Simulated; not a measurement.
# SO4Zn, HSE06: a self-consistent calculation at fixed positions

Program: an electronic-structure code (development build), plane waves with its own PAW datasets. The cell is a known structure type with other elements put in, at an estimated volume, with no exact symmetry. It was generated, and needn't be a real material.

## Input

Lengths are in Å, energies in eV and positions fractional. Keys for the starting density, mixing and convergence are left out.

```yaml
crystal:
  lattice:
    - [0.07146827, 3.65692427, 3.74491741]
    - [3.68198906, -0.03443465, 3.85081931]
    - [3.62019391, 3.70103203, 0.0273605]
  atoms:
    - { symbol: S, position: [0.970869, 0.034862, 0.983957] }
    - { symbol: O, position: [0.876772, 0.852208, 0.909996] }
    - { symbol: O, position: [0.882914, 0.892188, 0.336571] }
    - { symbol: O, position: [0.375601, 0.857745, 0.870482] }
    - { symbol: O, position: [0.884182, 0.343099, 0.877181] }
    - { symbol: Zn, position: [0.747743, 0.751851, 0.750432] }
kpoints:
  mp_grid: { grid: [2, 2, 2], shift: [0, 0, 0] }
magnetization:
  spin_polarized: false
scf:
  occupations: { method: fermi_dirac }
hamiltonian:
  pseudopotentials: { kind: paw }
  xc: hse06
basis:
  ecutwfc: 420
```

## Result

The hybrid ran on the mesh above. Its free energy and density were then corrected to a 4×4×4 mesh, by adding the change that a PBE run showed between the two meshes.

- Free energy: -6484.5097 eV per cell, -1080.7516 eV per atom (its zero depends on the PAW datasets)
- Valence electrons: 42
- k-points at the start of the run: 8
- Spin: not polarised

Electrons near each atom are the smooth valence density's integral over a sphere (radii in Å: S 1.32, O 0.95, Zn 1.40). The spheres may overlap, only waves up to 11 Å⁻¹ are summed, and the values aren't ionic charges.

| Atom | Electrons |
|---|---|
| S 1 | 9.51 |
| O 2 | 6.02 |
| O 3 | 6.02 |
| O 4 | 5.98 |
| O 5 | 6.22 |
| Zn 6 | 14.30 |

Long-wave Fourier components of the smooth valence density, as its integral over the cell times exp(-iG·r), in electrons:

| h k l | d, Å | Re | Im |
|---|---|---|---|
| 0 1 0 | 4.345 | 11.4 | 16.4 |
| 1 1 1 | 4.294 | 12.5 | -15.3 |
| 0 0 1 | 4.250 | 12.5 | 15.8 |
| 1 0 0 | 4.184 | 10.9 | 17.1 |
| 1 1 0 | 3.782 | -4.84 | -0.13 |
| 1 0 1 | 3.696 | -3.74 | 0.49 |
| 0 1 1 | 3.614 | -4.98 | -0.02 |
| 0 1 -1 | 2.671 | 9.52 | 1.70 |
| 1 2 1 | 2.661 | 9.56 | -1.12 |
| 2 1 1 | 2.616 | 9.38 | 0.83 |
| 1 1 2 | 2.588 | 9.63 | 1.29 |
| 1 -1 0 | 2.580 | 9.21 | 2.03 |
| 1 0 -1 | 2.567 | 9.31 | 2.23 |
| 1 2 0 | 2.302 | -4.18 | -2.98 |

This state isn't known to be the ground state.
